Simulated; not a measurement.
# O8Hf3, LDA: a self-consistent calculation at fixed positions

Program: an electronic-structure code (development build), plane waves with its own PAW datasets. The cell is a crystal's, with a point defect. It was generated, and needn't be a real material.

## Input

Lengths are in Å, energies in eV and positions fractional. Keys for the starting density, mixing and convergence are left out.

```yaml
crystal:
  lattice:
    - [5.2018, 0.051066, -0.023617]
    - [0.051741, 5.223334, -0.020737]
    - [-0.896779, -0.029417, 4.886025]
  atoms:
    - { symbol: O, position: [0.461096, 0.737692, 0.471135] }
    - { symbol: O, position: [0.551827, 0.269029, 0.025587] }
    - { symbol: O, position: [0.555104, 0.2308, 0.518944] }
    - { symbol: O, position: [0.461929, 0.746163, 0.999497] }
    - { symbol: Hf, position: [0.714767, 0.543254, 0.312353] }
    - { symbol: Hf, position: [0.725995, 0.970517, 0.78929] }
    - { symbol: Hf, position: [0.258463, 0.439743, 0.692439] }
    - { symbol: O, position: [0.068127, 0.335031, 0.338989] }
    - { symbol: O, position: [0.929936, 0.840753, 0.163124] }
    - { symbol: O, position: [0.952234, 0.67515, 0.693624] }
    - { symbol: O, position: [0.068883, 0.172041, 0.823152] }
kpoints:
  mp_grid: { grid: [4, 4, 4], shift: [0.5, 0.0, 0.0] }
magnetization:
  spin_polarized: false
scf:
  occupations: { method: fermi_dirac }
  lower_state_search: "off"
hamiltonian:
  pseudopotentials: { kind: paw }
  xc: lda
basis:
  ecutwfc: 420
```

## Result

- Free energy: -50876.9963 eV per cell, -4625.1815 eV per atom (its zero depends on the PAW datasets)
- Energy extrapolated to zero smearing: -50876.8036 eV per cell
- Valence electrons: 126
- k-points at the start of the run: 32
- Spin: not polarised

Electrons near each atom are the smooth valence density's integral over a sphere (radii in Å: O 0.95, Hf 1.40). The spheres may overlap, only waves up to 11 Å⁻¹ are summed, and the values aren't ionic charges.

| Atom | Electrons |
|---|---|
| O 1 | 5.65 |
| O 2 | 5.59 |
| O 3 | 5.67 |
| O 4 | 5.53 |
| Hf 5 | 24.65 |
| Hf 6 | 24.49 |
| Hf 7 | 24.77 |
| O 8 | 5.60 |
| O 9 | 5.47 |
| O 10 | 5.75 |
| O 11 | 5.62 |

Long-wave Fourier components of the smooth valence density, as its integral over the cell times exp(-iG·r), in electrons:

| h k l | d, Å | Re | Im |
|---|---|---|---|
| 0 1 0 | 5.222 | -20.4 | 1.81 |
| 1 0 0 | 5.112 | -10.1 | 21.5 |
| 0 0 1 | 4.882 | -10.2 | 20.7 |
| 1 0 -1 | 3.910 | -16.4 | 3.00 |
| 1 1 0 | 3.686 | -14.1 | 17.8 |
| 1 -1 0 | 3.621 | 19.4 | 20.5 |
| 0 1 -1 | 3.581 | 13.3 | -16.2 |
| 0 1 1 | 3.552 | 29.8 | 21.0 |
| 1 0 1 | 3.244 | 17.7 | 6.63 |
| 1 1 -1 | 3.161 | 52.1 | 15.8 |
| 1 -1 -1 | 3.100 | 41.9 | 3.93 |
| 1 1 1 | 2.763 | -38.3 | -5.27 |
| 1 -1 1 | 2.748 | -39.9 | 2.67 |
| 0 2 0 | 2.611 | 15.7 | 8.10 |

This state isn't known to be the ground state.
